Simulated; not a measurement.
# Ba2Hg2Ge2Se8, a composed functional: a self-consistent calculation at fixed positions

Program: an electronic-structure code (development build), plane waves with its own PAW datasets. The cell is strained, with displaced atoms. It was generated, and needn't be a real material.

## Input

Lengths are in Å, energies in eV and positions fractional. Keys for the starting density, mixing and convergence are left out.

```yaml
crystal:
  lattice:
    - [-10.939591, -0.194377, 0.167496]
    - [-0.145012, -5.279309, 3.298969]
    - [0.045531, 5.187192, 3.146931]
  atoms:
    - { symbol: Ba, position: [0.006144, 0.006455, 0.009246] }
    - { symbol: Ba, position: [0.496361, 0.99791, 0.997104] }
    - { symbol: Hg, position: [0.74689, 0.613908, 0.280777] }
    - { symbol: Hg, position: [0.242818, 0.272061, 0.614617] }
    - { symbol: Ge, position: [0.75306, 0.278462, 0.707584] }
    - { symbol: Ge, position: [0.254913, 0.708775, 0.280175] }
    - { symbol: Se, position: [0.41874, 0.90813, 0.462142] }
    - { symbol: Se, position: [0.586361, 0.472287, 0.915418] }
    - { symbol: Se, position: [0.088265, 0.916953, 0.470404] }
    - { symbol: Se, position: [0.926083, 0.478182, 0.936051] }
    - { symbol: Se, position: [0.743812, 0.89796, 0.698721] }
    - { symbol: Se, position: [0.247864, 0.710415, 0.895769] }
    - { symbol: Se, position: [0.74606, 0.183229, 0.303925] }
    - { symbol: Se, position: [0.245005, 0.297365, 0.181317] }
kpoints:
  mp_grid: { grid: [2, 3, 4], shift: [0.0, 0.5, 0.0] }
magnetization:
  spin_polarized: false
scf:
  occupations: { method: gaussian, width: 0.0321 }
  lower_state_search: "off"
hamiltonian:
  pseudopotentials: { kind: paw }
  xc:
    exchange: { pbe: { weight: 1.0, kappa: 1.279, mu: 0.12 } }
    correlation: pbe
basis:
  ecutwfc: 420
```

## Result

- Free energy: -90843.0715 eV per cell, -6488.7908 eV per atom (its zero depends on the PAW datasets)
- Energy extrapolated to zero smearing: -90843.0715 eV per cell
- Valence electrons: 216
- k-points at the start of the run: 14
- Spin: not polarised

Electrons near each atom are the smooth valence density's integral over a sphere (radii in Å: Ba 1.40, Hg 1.40, Ge 1.40, Se 1.40). The spheres may overlap, only waves up to 11 Å⁻¹ are summed, and the values aren't ionic charges.

| Atom | Electrons |
|---|---|
| Ba 1 | 7.41 |
| Ba 2 | 7.42 |
| Hg 3 | 18.73 |
| Hg 4 | 18.65 |
| Ge 5 | 13.42 |
| Ge 6 | 13.49 |
| Se 7 | 15.19 |
| Se 8 | 15.19 |
| Se 9 | 15.21 |
| Se 10 | 15.04 |
| Se 11 | 15.23 |
| Se 12 | 15.18 |
| Se 13 | 15.16 |
| Se 14 | 15.09 |

Long-wave Fourier components of the smooth valence density, as its integral over the cell times exp(-iG·r), in electrons:

| h k l | d, Å | Re | Im |
|---|---|---|---|
| 1 0 0 | 10.931 | 0.28 | -1.31 |
| 0 1 0 | 5.555 | -1.03 | -0.02 |
| 2 0 0 | 5.465 | -72.2 | -6.02 |
| 0 0 1 | 5.418 | -2.31 | -3.38 |
| 0 1 -1 | 5.229 | -48.3 | -1.30 |
| 1 1 0 | 5.044 | 8.56 | -13.2 |
| 1 0 1 | 4.867 | -7.43 | 7.70 |
| 1 -1 0 | 4.865 | -10.6 | -8.11 |
| 1 0 -1 | 4.841 | 10.3 | 7.81 |
| 1 1 -1 | 4.783 | 15.2 | 0.29 |
| 1 -1 1 | 4.654 | -16.4 | -1.05 |
| 2 1 0 | 3.986 | 14.7 | 13.0 |
| 2 0 1 | 3.861 | 24.4 | 12.8 |
| 2 1 -1 | 3.847 | -5.31 | 0.28 |

This state isn't known to be the ground state.
